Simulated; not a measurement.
# Cu2Sc2O4, PBE: a self-consistent calculation at fixed positions

Program: an electronic-structure code (development build), plane waves with its own PAW datasets. The cell matches entry 4000168 of the Crystallography Open Database, at 1.010 times its volume per atom.

## Input

Lengths are in Å, energies in eV and positions fractional. Keys for the starting density, mixing and convergence are left out.

```yaml
crystal:
  lattice:
    - [3.25833, 0.0, 0.0]
    - [-1.629165, 2.821799, 0.0]
    - [0.0, 0.0, 11.475198]
  atoms:
    - { symbol: Cu, position: [0.3333, 0.6667, 0.25] }
    - { symbol: Cu, position: [0.6666, 0.3333, 0.75] }
    - { symbol: Sc, position: [0.0, 0.0, 0.0] }
    - { symbol: Sc, position: [0.0, 0.0, 0.5] }
    - { symbol: O, position: [0.3333, 0.6667, 0.09] }
    - { symbol: O, position: [0.6666, 0.3333, 0.59] }
    - { symbol: O, position: [0.3333, 0.6667, 0.41] }
    - { symbol: O, position: [0.6667, 0.3334, 0.91] }
kpoints:
  mp_grid: { grid: [6, 6, 2], shift: [0.0, 0.0, 0.0] }
magnetization:
  spin_polarized: false
scf:
  occupations: { method: fermi_dirac }
  lower_state_search: "off"
hamiltonian:
  pseudopotentials: { kind: paw }
  xc: pbe
basis:
  ecutwfc: 420
```

## Result

- Free energy: -19800.7596 eV per cell, -2475.0950 eV per atom (its zero depends on the PAW datasets)
- Energy extrapolated to zero smearing: -19800.7596 eV per cell
- Valence electrons: 84
- k-points at the start of the run: 40
- Spin: not polarised

Electrons near each atom are the smooth valence density's integral over a sphere (radii in Å: Cu 1.40, Sc 1.40, O 0.95). The spheres may overlap, only waves up to 11 Å⁻¹ are summed, and the values aren't ionic charges.

| Atom | Electrons |
|---|---|
| Cu 1 | 18.94 |
| Cu 2 | 18.94 |
| Sc 3 | 9.85 |
| Sc 4 | 9.85 |
| O 5 | 5.76 |
| O 6 | 5.76 |
| O 7 | 5.76 |
| O 8 | 5.76 |

Long-wave Fourier components of the smooth valence density, as its integral over the cell times exp(-iG·r), in electrons:

| h k l | d, Å | Re | Im |
|---|---|---|---|
| 0 0 2 | 5.738 | -7.25 | 0.00 |
| 0 0 4 | 2.869 | 29.6 | 0.00 |
| 0 1 0 | 2.822 | -10.9 | 0.00 |
| 1 0 0 | 2.822 | -10.9 | -0.01 |
| 1 -1 0 | 2.822 | -10.9 | -0.01 |
| 0 1 1 | 2.740 | 31.9 | 0.00 |
| 0 1 -1 | 2.740 | -31.9 | 0.00 |
| 1 0 1 | 2.740 | -31.9 | -0.01 |
| 1 0 -1 | 2.740 | 31.9 | 0.01 |
| 1 -1 1 | 2.740 | 31.9 | 0.01 |
| 1 -1 -1 | 2.740 | -31.9 | -0.01 |
| 0 1 2 | 2.532 | 20.7 | 0.00 |
| 0 1 -2 | 2.532 | 20.7 | 0.00 |
| 1 0 2 | 2.532 | 20.7 | 0.01 |

This state isn't known to be the ground state.
